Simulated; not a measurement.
# Pd4Pr4Pb2, BLYP: a self-consistent calculation at fixed positions

Program: an electronic-structure code (development build), plane waves with its own PAW datasets. The cell is a known structure type with other elements put in, then strained and with its atoms displaced. It was generated, and needn't be a real material.

## Input

Lengths are in Å, energies in eV and positions fractional. Keys for the starting density, mixing and convergence are left out.

```yaml
crystal:
  lattice:
    - [7.701272, 0.036835, 0.063084]
    - [0.036835, 7.66557, 0.115215]
    - [0.030362, 0.055453, 3.922874]
  atoms:
    - { symbol: Pd, position: [0.396009, 0.871753, 0.953483] }
    - { symbol: Pd, position: [0.113253, 0.37694, 0.050644] }
    - { symbol: Pd, position: [0.636844, 0.11957, 0.974723] }
    - { symbol: Pd, position: [0.864883, 0.651837, 0.997637] }
    - { symbol: Pr, position: [0.155412, 0.651061, 0.522968] }
    - { symbol: Pr, position: [0.355757, 0.183105, 0.456029] }
    - { symbol: Pr, position: [0.817573, 0.332525, 0.529581] }
    - { symbol: Pr, position: [0.678406, 0.818718, 0.504958] }
    - { symbol: Pb, position: [0.993091, 0.011521, 0.019908] }
    - { symbol: Pb, position: [0.511236, 0.522102, 0.967671] }
kpoints:
  mp_grid: { grid: [3, 3, 5], shift: [0.5, 0.0, 0.5] }
magnetization:
  spin_polarized: false
scf:
  occupations: { method: fermi_dirac, width: 0.0209 }
  lower_state_search: "off"
hamiltonian:
  pseudopotentials: { kind: paw }
  xc: blyp
basis:
  ecutwfc: 420
```

## Result

- Free energy: -79639.9430 eV per cell, -7963.9943 eV per atom (its zero depends on the PAW datasets)
- Energy extrapolated to zero smearing: -79639.8998 eV per cell
- Valence electrons: 152
- k-points at the start of the run: 23
- Spin: not polarised

Electrons near each atom are the smooth valence density's integral over a sphere (radii in Å: Pd 1.40, Pr 1.40, Pb 1.40). The spheres may overlap, only waves up to 11 Å⁻¹ are summed, and the values aren't ionic charges.

| Atom | Electrons |
|---|---|
| Pd 1 | 17.40 |
| Pd 2 | 17.43 |
| Pd 3 | 17.50 |
| Pd 4 | 17.52 |
| Pr 5 | 10.50 |
| Pr 6 | 10.48 |
| Pr 7 | 10.53 |
| Pr 8 | 10.61 |
| Pb 9 | 12.16 |
| Pb 10 | 12.23 |

Long-wave Fourier components of the smooth valence density, as its integral over the cell times exp(-iG·r), in electrons:

| h k l | d, Å | Re | Im |
|---|---|---|---|
| 1 0 0 | 7.700 | -1.37 | 7.79 |
| 0 1 0 | 7.663 | -0.56 | 2.78 |
| 1 1 0 | 5.457 | -20.1 | 1.50 |
| 1 -1 0 | 5.407 | -14.9 | 4.79 |
| 0 0 1 | 3.921 | 42.7 | 3.49 |
| 2 0 0 | 3.850 | 6.23 | -0.75 |
| 0 2 0 | 3.832 | -1.67 | -3.59 |
| 0 1 1 | 3.533 | -2.73 | 5.13 |
| 1 0 1 | 3.517 | -3.96 | -4.76 |
| 1 0 -1 | 3.472 | 4.40 | 11.3 |
| 2 1 0 | 3.453 | -14.8 | 5.69 |
| 0 1 -1 | 3.450 | 9.69 | 0.61 |
| 1 2 0 | 3.443 | 15.9 | -2.58 |
| 2 -1 0 | 3.428 | 18.6 | 3.43 |

This state isn't known to be the ground state.
